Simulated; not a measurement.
# LiN6B3Eu4Si, PBE: a self-consistent calculation at fixed positions

Program: an electronic-structure code (development build), plane waves with its own PAW datasets. The cell is a crystal's, with a point defect. It was generated, and needn't be a real material.

## Input

Lengths are in Å, energies in eV and positions fractional. Keys for the starting density, mixing and convergence are left out.

```yaml
crystal:
  lattice:
    - [-3.868131, 3.742978, 3.690163]
    - [4.049731, -3.929685, 4.05847]
    - [3.669005, 3.730559, -3.87687]
  atoms:
    - { symbol: Li, position: [0.023957, 0.019565, 0.00263] }
    - { symbol: "N", position: [0.002993, 0.32141, 0.314124] }
    - { symbol: "N", position: [0.331539, 0.009782, 0.324544] }
    - { symbol: "N", position: [0.983468, 0.677548, 0.684787] }
    - { symbol: "N", position: [0.669992, 0.988737, 0.679045] }
    - { symbol: "N", position: [0.320564, 0.311585, 0.035374] }
    - { symbol: "N", position: [0.670336, 0.68582, 0.995408] }
    - { symbol: B, position: [0.039218, 0.529417, 0.531516] }
    - { symbol: B, position: [0.514021, 0.025741, 0.52634] }
    - { symbol: B, position: [0.492956, 0.476229, 0.995508] }
    - { symbol: Eu, position: [0.512321, 0.500387, 0.503889] }
    - { symbol: Eu, position: [0.489779, 0.995058, 0.99667] }
    - { symbol: Eu, position: [0.97905, 0.007691, 0.513744] }
    - { symbol: Eu, position: [0.001122, 0.496648, 0.01368] }
    - { symbol: Si, position: [0.443855, 0.189448, 0.716379] }
kpoints:
  mp_grid: { grid: [4, 3, 4], shift: [0.5, 0.5, 0.5] }
magnetization:
  spin_polarized: false
scf:
  occupations: { method: fermi_dirac }
  lower_state_search: "off"
hamiltonian:
  pseudopotentials: { kind: paw }
  xc: pbe
basis:
  ecutwfc: 420
```

## Result

- Free energy: -38659.1807 eV per cell, -2577.2787 eV per atom (its zero depends on the PAW datasets)
- Energy extrapolated to zero smearing: -38657.5603 eV per cell
- Valence electrons: 114
- k-points at the start of the run: 24
- Spin: not polarised

Electrons near each atom are the smooth valence density's integral over a sphere (radii in Å: Li 1.40, N 1.02, B 1.15, Eu 1.40, Si 1.40). The spheres may overlap, only waves up to 11 Å⁻¹ are summed, and the values aren't ionic charges.

| Atom | Electrons |
|---|---|
| Li 1 | 2.74 |
| N 2 | 4.82 |
| N 3 | 5.01 |
| N 4 | 4.95 |
| N 5 | 5.07 |
| N 6 | 4.93 |
| N 7 | 4.81 |
| B 8 | 3.65 |
| B 9 | 4.84 |
| B 10 | 3.65 |
| Eu 11 | 14.75 |
| Eu 12 | 14.79 |
| Eu 13 | 14.87 |
| Eu 14 | 14.71 |
| Si 15 | 4.46 |

Long-wave Fourier components of the smooth valence density, as its integral over the cell times exp(-iG·r), in electrons:

| h k l | d, Å | Re | Im |
|---|---|---|---|
| 0 1 0 | 5.586 | 2.92 | -3.87 |
| 0 1 -1 | 5.501 | 0.69 | -2.90 |
| 1 -1 0 | 5.501 | 1.67 | -1.81 |
| 1 0 -1 | 5.340 | 2.94 | -0.79 |
| 1 0 0 | 5.247 | -2.04 | 0.40 |
| 0 0 1 | 5.229 | 1.11 | 3.47 |
| 1 1 -1 | 3.868 | -27.3 | -3.60 |
| 1 -1 -1 | 3.852 | -30.5 | -1.68 |
| 1 -1 1 | 3.730 | -25.6 | 0.06 |
| 0 2 -1 | 3.269 | -12.3 | 2.52 |
| 1 -2 0 | 3.264 | -8.39 | 2.21 |
| 1 -2 1 | 3.209 | -8.63 | -1.97 |
| 1 1 -2 | 3.113 | -9.52 | -3.25 |
| 2 -1 -1 | 3.113 | -9.19 | -6.04 |

This state isn't known to be the ground state.
